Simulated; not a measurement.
# PIn, a composed functional: a self-consistent calculation at fixed positions

Program: an electronic-structure code (development build), plane waves with its own PAW datasets. The cell is a known structure type with other elements put in, then strained and with its atoms displaced. It was generated, and needn't be a real material.

## Input

Lengths are in Å, energies in eV and positions fractional. Keys for the starting density, mixing and convergence are left out.

```yaml
crystal:
  lattice:
    - [-0.005155, 2.864612, 2.871186]
    - [2.852024, -0.006604, 2.872634]
    - [2.865524, 2.87956, -0.020104]
  atoms:
    - { symbol: P, position: [0.235914, 0.285743, 0.245901] }
    - { symbol: In, position: [0.995715, 0.99415, 0.989723] }
kpoints:
  mp_grid: { grid: [5, 5, 5], shift: [0.0, 0.0, 0.5] }
magnetization:
  spin_polarized: false
scf:
  occupations: { method: fermi_dirac }
  lower_state_search: "off"
hamiltonian:
  pseudopotentials: { kind: paw }
  xc: { exchange: r2scan, correlation: pbe }
basis:
  ecutwfc: 500
```

## Result

- Free energy: -6371.3984 eV per cell, -3185.6992 eV per atom (its zero depends on the PAW datasets)
- Energy extrapolated to zero smearing: -6371.3984 eV per cell
- Valence electrons: 18
- k-points at the start of the run: 63
- Spin: not polarised

Electrons near each atom are the smooth valence density's integral over a sphere (radii in Å: P 1.39, In 1.40). The spheres may overlap, only waves up to 11 Å⁻¹ are summed, and the values aren't ionic charges.

| Atom | Electrons |
|---|---|
| P 1 | 4.77 |
| In 2 | 11.64 |

Long-wave Fourier components of the smooth valence density, as its integral over the cell times exp(-iG·r), in electrons:

| h k l | d, Å | Re | Im |
|---|---|---|---|
| 0 0 1 | 3.336 | 8.26 | -1.76 |
| 0 1 0 | 3.315 | 7.66 | -1.93 |
| 1 0 0 | 3.313 | 8.37 | -2.03 |
| 1 1 1 | 3.305 | 8.34 | 3.26 |
| 1 1 0 | 2.882 | 5.64 | 0.69 |
| 1 0 1 | 2.875 | 5.62 | 0.48 |
| 0 1 1 | 2.861 | 5.62 | 1.05 |
| 0 1 -1 | 2.043 | 5.24 | -0.21 |
| 1 0 -1 | 2.037 | 5.24 | -0.17 |
| 1 1 2 | 2.031 | 5.13 | 0.93 |
| 2 1 1 | 2.028 | 5.15 | 0.76 |
| 1 -1 0 | 2.025 | 5.15 | 0.03 |
| 1 2 1 | 2.024 | 5.09 | 0.72 |
| 1 1 -1 | 1.744 | 3.80 | 0.09 |

This state isn't known to be the ground state.
